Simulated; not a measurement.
# F4P2N2, revPBE0: a self-consistent calculation at fixed positions

Program: an electronic-structure code (development build), plane waves with its own PAW datasets. The cell is strained, with displaced atoms. It was generated, and needn't be a real material.

## Input

Lengths are in Å, energies in eV and positions fractional. Keys for the starting density, mixing and convergence are left out.

```yaml
crystal:
  lattice:
    - [4.490737, 2.778236, 0.007447]
    - [4.480397, -2.761535, 0.005397]
    - [-0.007183, -0.001852, -4.9745]
  atoms:
    - { symbol: F, position: [0.425833, 0.818257, 0.927091] }
    - { symbol: F, position: [0.573297, 0.165543, 0.416465] }
    - { symbol: F, position: [0.177655, 0.577752, 0.940544] }
    - { symbol: F, position: [0.818392, 0.425738, 0.42422] }
    - { symbol: P, position: [0.11549, 0.868026, 0.990258] }
    - { symbol: P, position: [0.88125, 0.124814, 0.49051] }
    - { symbol: "N", position: [0.925277, 0.078676, 0.796554] }
    - { symbol: "N", position: [0.084264, 0.901987, 0.296086] }
kpoints:
  mp_grid: { grid: [3, 3, 2], shift: [0, 0, 0] }
magnetization:
  spin_polarized: false
scf:
  occupations: { method: gaussian, width: 0.0535 }
hamiltonian:
  pseudopotentials: { kind: paw }
  xc: revpbe0
basis:
  ecutwfc: 420
```

## Result

The hybrid ran on the mesh above. Its free energy and density were then corrected to a 4×4×4 mesh, by adding the change that a revPBE run showed between the two meshes.

- Free energy: -5526.0035 eV per cell, -690.7504 eV per atom (its zero depends on the PAW datasets)
- Valence electrons: 48
- k-points at the start of the run: 10
- Spin: not polarised

Electrons near each atom are the smooth valence density's integral over a sphere (radii in Å: F 0.96, P 1.39, N 1.02). The spheres may overlap, only waves up to 11 Å⁻¹ are summed, and the values aren't ionic charges.

| Atom | Electrons |
|---|---|
| F 1 | 6.87 |
| F 2 | 6.85 |
| F 3 | 6.98 |
| F 4 | 6.91 |
| P 5 | 10.50 |
| P 6 | 9.59 |
| N 7 | 5.64 |
| N 8 | 5.58 |

Long-wave Fourier components of the smooth valence density, as its integral over the cell times exp(-iG·r), in electrons:

| h k l | d, Å | Re | Im |
|---|---|---|---|
| 0 0 1 | 4.974 | 0.50 | -0.99 |
| 1 0 0 | 4.721 | 6.09 | -0.18 |
| 0 1 0 | 4.706 | 6.20 | 1.01 |
| 1 1 0 | 4.486 | 14.5 | 0.42 |
| 1 0 -1 | 3.428 | -3.15 | -15.7 |
| 1 0 1 | 3.421 | 3.44 | -15.2 |
| 0 1 -1 | 3.420 | 2.71 | 15.0 |
| 0 1 1 | 3.417 | -3.71 | 15.7 |
| 1 1 -1 | 3.336 | -0.55 | 0.12 |
| 1 1 1 | 3.326 | 1.67 | 0.67 |
| 1 -1 0 | 2.770 | -13.3 | -0.09 |
| 2 1 0 | 2.636 | 12.5 | -0.03 |
| 1 2 0 | 2.627 | 10.6 | 1.54 |
| 0 0 2 | 2.487 | 8.39 | 18.9 |

This state isn't known to be the ground state.
